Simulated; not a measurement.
# B2Tb, r2SCAN: a self-consistent calculation at fixed positions

Program: an electronic-structure code (development build), plane waves with its own PAW datasets. The cell is strained, with displaced atoms. It was generated, and needn't be a real material.

## Input

Lengths are in Å, energies in eV and positions fractional. Keys for the starting density, mixing and convergence are left out.

```yaml
crystal:
  lattice:
    - [3.305933, 0.052403, 0.060732]
    - [-1.607584, 2.875452, -0.023309]
    - [0.071648, 0.009613, 3.94462]
  atoms:
    - { symbol: B, position: [0.353502, 0.66316, 0.489945] }
    - { symbol: B, position: [0.644529, 0.34894, 0.481831] }
    - { symbol: Tb, position: [0.003669, 0.979798, 0.966794] }
kpoints:
  mp_grid: { grid: [6, 6, 5], shift: [0.0, 0.0, 0.5] }
magnetization:
  spin_polarized: false
scf:
  occupations: { method: methfessel_paxton, width: 0.1681 }
hamiltonian:
  pseudopotentials: { kind: paw }
  xc: r2scan
basis:
  ecutwfc: 500
```

## Result

- Free energy: -10265.6990 eV per cell, -3421.8997 eV per atom (its zero depends on the PAW datasets)
- Energy extrapolated to zero smearing: -10265.6989 eV per cell
- Valence electrons: 25
- k-points at the start of the run: 92
- Spin: not polarised

Electrons near each atom are the smooth valence density's integral over a sphere (radii in Å: B 1.15, Tb 1.40). The spheres may overlap, only waves up to 11 Å⁻¹ are summed, and the values aren't ionic charges.

| Atom | Electrons |
|---|---|
| B 1 | 2.96 |
| B 2 | 2.95 |
| Tb 3 | 16.97 |

Long-wave Fourier components of the smooth valence density, as the integral over the cell of the density times exp(-iG·r), in electrons:

| h k l | d, Å | Re | Im |
|---|---|---|---|
| 0 0 1 | 3.943 | 9.64 | 2.55 |
| 1 0 0 | 2.910 | 9.60 | -0.27 |
| 0 1 0 | 2.901 | 9.66 | 1.49 |
| 1 -1 0 | 2.833 | 10.1 | -1.69 |
| 1 0 1 | 2.380 | 10.4 | 1.84 |
| 0 1 1 | 2.341 | 9.61 | 3.06 |
| 1 -1 1 | 2.333 | 9.64 | 0.59 |
| 0 1 -1 | 2.332 | 10.1 | -0.87 |
| 1 0 -1 | 2.304 | 9.77 | -2.14 |
| 1 -1 -1 | 2.269 | 8.84 | -3.12 |
| 0 0 2 | 1.971 | 7.57 | 3.13 |
| 1 1 0 | 1.692 | 6.16 | 0.59 |
| 1 0 2 | 1.659 | 5.04 | 2.15 |
| 2 -1 0 | 1.651 | 5.65 | -0.95 |

This state isn't known to be the ground state. Spin polarisation was switched off, and a magnetic state may lie much lower.
